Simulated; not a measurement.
# Pr2Pt4, PBE: a self-consistent calculation at fixed positions

Program: an electronic-structure code (development build), plane waves with its own PAW datasets. The cell matches entry 1538203 of the Crystallography Open Database, at 0.971 times its volume per atom.

## Input

Lengths are in Å, energies in eV and positions fractional. Keys for the starting density, mixing and convergence are left out.

```yaml
crystal:
  lattice:
    - [0.0, 3.816891, 3.816891]
    - [3.816891, 0.0, 3.816891]
    - [3.816891, 3.816891, 0.0]
  atoms:
    - { symbol: Pr, position: [0.0, 0.0, 0.0] }
    - { symbol: Pr, position: [0.25, 0.25, 0.25] }
    - { symbol: Pt, position: [0.625, 0.625, 0.625] }
    - { symbol: Pt, position: [0.125, 0.625, 0.625] }
    - { symbol: Pt, position: [0.625, 0.625, 0.125] }
    - { symbol: Pt, position: [0.625, 0.125, 0.625] }
kpoints:
  mp_grid: { grid: [4, 4, 4], shift: [0.0, 0.0, 0.0] }
magnetization:
  spin_polarized: false
scf:
  occupations: { method: fermi_dirac }
  lower_state_search: "off"
hamiltonian:
  pseudopotentials: { kind: paw }
  xc: pbe
basis:
  ecutwfc: 420
```

## Result

- Free energy: -63966.4736 eV per cell, -10661.0789 eV per atom (its zero depends on the PAW datasets)
- Energy extrapolated to zero smearing: -63966.0750 eV per cell
- Valence electrons: 98
- k-points at the start of the run: 8
- Spin: not polarised

Electrons near each atom are the smooth valence density's integral over a sphere (radii in Å: Pr 1.40, Pt 1.40). The spheres may overlap, only waves up to 11 Å⁻¹ are summed, and the values aren't ionic charges.

| Atom | Electrons |
|---|---|
| Pr 1 | 10.54 |
| Pr 2 | 10.54 |
| Pt 3 | 17.17 |
| Pt 4 | 17.17 |
| Pt 5 | 17.17 |
| Pt 6 | 17.17 |

Long-wave Fourier components of the smooth valence density, as its integral over the cell times exp(-iG·r), in electrons:

| h k l | d, Å | Re | Im |
|---|---|---|---|
| 0 0 1 | 4.407 | -11.4 | 11.4 |
| 0 1 0 | 4.407 | -11.4 | 11.4 |
| 1 0 0 | 4.407 | -11.4 | 11.4 |
| 1 1 1 | 4.407 | -11.4 | -11.4 |
| 0 1 -1 | 2.699 | 9.33 | 0.00 |
| 1 0 -1 | 2.699 | 9.33 | 0.00 |
| 1 1 2 | 2.699 | 9.33 | 0.00 |
| 1 2 1 | 2.699 | 9.33 | 0.00 |
| 1 -1 0 | 2.699 | 9.33 | 0.00 |
| 2 1 1 | 2.699 | 9.33 | 0.00 |
| 0 1 2 | 2.302 | 14.7 | 14.7 |
| 0 2 1 | 2.302 | 14.7 | 14.7 |
| 1 0 2 | 2.302 | 14.7 | 14.7 |
| 1 1 -1 | 2.302 | 14.7 | -14.7 |

This state isn't known to be the ground state.
